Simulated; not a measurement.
# Pd3Tl3Pr3, PBE: a self-consistent calculation at fixed positions

Program: an electronic-structure code (development build), plane waves with its own PAW datasets. The cell is a known structure type with other elements put in, then strained and with its atoms displaced. It was generated, and needn't be a real material.

## Input

Lengths are in Å, energies in eV and positions fractional. Keys for the starting density, mixing and convergence are left out.

```yaml
crystal:
  lattice:
    - [7.755261, -0.152206, 0.003314]
    - [-4.009445, 6.679308, -0.116177]
    - [0.001675, -0.066843, 4.035916]
  atoms:
    - { symbol: Pd, position: [0.025133, 0.02442, 0.463437] }
    - { symbol: Tl, position: [0.253741, 0.01677, 0.964007] }
    - { symbol: Tl, position: [0.729999, 0.728544, 0.964791] }
    - { symbol: Tl, position: [0.028289, 0.280757, 0.01987] }
    - { symbol: Pd, position: [0.331615, 0.6441, 0.945154] }
    - { symbol: Pd, position: [0.67707, 0.346952, 0.048729] }
    - { symbol: Pr, position: [0.590372, 0.021275, 0.500499] }
    - { symbol: Pr, position: [0.39632, 0.406006, 0.485485] }
    - { symbol: Pr, position: [0.993816, 0.565002, 0.540332] }
kpoints:
  mp_grid: { grid: [3, 3, 5], shift: [0.5, 0.5, 0.0] }
magnetization:
  spin_polarized: false
scf:
  occupations: { method: fermi_dirac }
  lower_state_search: "off"
hamiltonian:
  pseudopotentials: { kind: paw }
  xc: pbe
basis:
  ecutwfc: 420
```

## Result

- Free energy: -76057.4610 eV per cell, -8450.8290 eV per atom (its zero depends on the PAW datasets)
- Energy extrapolated to zero smearing: -76056.8023 eV per cell
- Valence electrons: 132
- k-points at the start of the run: 23
- Spin: not polarised

Electrons near each atom are the smooth valence density's integral over a sphere (radii in Å: Pd 1.40, Tl 1.40, Pr 1.40). The spheres may overlap, only waves up to 11 Å⁻¹ are summed, and the values aren't ionic charges.

| Atom | Electrons |
|---|---|
| Pd 1 | 17.37 |
| Tl 2 | 11.47 |
| Tl 3 | 11.42 |
| Tl 4 | 11.57 |
| Pd 5 | 17.43 |
| Pd 6 | 17.39 |
| Pr 7 | 10.40 |
| Pr 8 | 10.54 |
| Pr 9 | 10.49 |

Long-wave Fourier components of the smooth valence density, as its integral over the cell times exp(-iG·r), in electrons:

| h k l | d, Å | Re | Im |
|---|---|---|---|
| 1 -1 0 | 6.801 | 5.60 | 1.17 |
| 0 1 0 | 6.597 | -3.86 | -7.25 |
| 1 0 0 | 6.570 | 3.50 | -4.55 |
| 0 0 1 | 4.034 | 16.0 | 1.47 |
| 1 -2 0 | 3.892 | 23.6 | -7.53 |
| 2 -1 0 | 3.875 | 24.3 | -2.57 |
| 1 1 0 | 3.762 | 17.2 | -8.46 |
| 1 -1 1 | 3.496 | -13.7 | -2.86 |
| 0 1 -1 | 3.495 | -6.32 | 5.30 |
| 1 0 -1 | 3.464 | -19.1 | 3.63 |
| 1 -1 -1 | 3.444 | -5.78 | 3.16 |
| 1 0 1 | 3.412 | -6.49 | -1.23 |
| 2 -2 0 | 3.401 | 4.08 | 0.94 |
| 0 1 1 | 3.391 | -27.3 | -0.11 |

This state isn't known to be the ground state.
